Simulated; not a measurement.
# CuSm2O4, PBE: a self-consistent calculation at fixed positions

Program: an electronic-structure code (development build), plane waves with its own PAW datasets. The cell is a crystal's, with a point defect. It was generated, and needn't be a real material.

## Input

Lengths are in Å, energies in eV and positions fractional. Keys for the starting density, mixing and convergence are left out.

```yaml
crystal:
  lattice:
    - [5.448379, 3.023015, 0.104102]
    - [-1.83131, 3.049313, -0.071045]
    - [0.143816, -2.077453, 5.735767]
  atoms:
    - { symbol: Cu, position: [0.474898, 0.530544, 0.995417] }
    - { symbol: Sm, position: [0.257323, 0.747314, 0.487451] }
    - { symbol: Sm, position: [0.773299, 0.220753, 0.509549] }
    - { symbol: O, position: [0.072258, 0.161934, 0.30659] }
    - { symbol: O, position: [0.540727, 0.642589, 0.316669] }
    - { symbol: O, position: [0.453645, 0.318882, 0.690034] }
    - { symbol: O, position: [0.964569, 0.792735, 0.662509] }
kpoints:
  mp_grid: { grid: [3, 5, 3], shift: [0.5, 0.0, 0.5] }
magnetization:
  spin_polarized: false
scf:
  occupations: { method: fermi_dirac }
  lower_state_search: "off"
hamiltonian:
  pseudopotentials: { kind: paw }
  xc: pbe
basis:
  ecutwfc: 420
```

## Result

- Free energy: -25382.2244 eV per cell, -3626.0321 eV per atom (its zero depends on the PAW datasets)
- Energy extrapolated to zero smearing: -25381.5709 eV per cell
- Valence electrons: 75
- k-points at the start of the run: 23
- Spin: not polarised

Electrons near each atom are the smooth valence density's integral over a sphere (radii in Å: Cu 1.40, Sm 1.40, O 0.95). The spheres may overlap, only waves up to 11 Å⁻¹ are summed, and the values aren't ionic charges.

| Atom | Electrons |
|---|---|
| Cu 1 | 19.07 |
| Sm 2 | 13.94 |
| Sm 3 | 13.80 |
| O 4 | 5.59 |
| O 5 | 5.70 |
| O 6 | 5.72 |
| O 7 | 5.64 |

Long-wave Fourier components of the smooth valence density, as its integral over the cell times exp(-iG·r), in electrons:

| h k l | d, Å | Re | Im |
|---|---|---|---|
| 1 0 0 | 6.159 | -16.2 | -4.38 |
| 0 0 1 | 5.712 | -17.7 | -0.15 |
| 1 0 -1 | 4.536 | -15.9 | -1.85 |
| 1 0 1 | 3.910 | -19.2 | -2.64 |
| 0 1 -1 | 3.430 | -17.1 | 2.56 |
| 0 1 0 | 3.356 | -14.4 | 2.99 |
| 2 0 0 | 3.080 | 11.6 | 6.54 |
| 1 -1 0 | 3.053 | 9.41 | 6.09 |
| 1 1 -1 | 3.004 | 12.1 | -0.27 |
| 1 -1 1 | 2.989 | 36.3 | 1.30 |
| 2 0 -1 | 2.896 | 33.2 | 0.11 |
| 0 0 2 | 2.856 | 19.4 | 0.34 |
| 1 1 0 | 2.852 | 33.6 | -0.05 |
| 1 0 -2 | 2.751 | -14.7 | 1.44 |

This state isn't known to be the ground state.
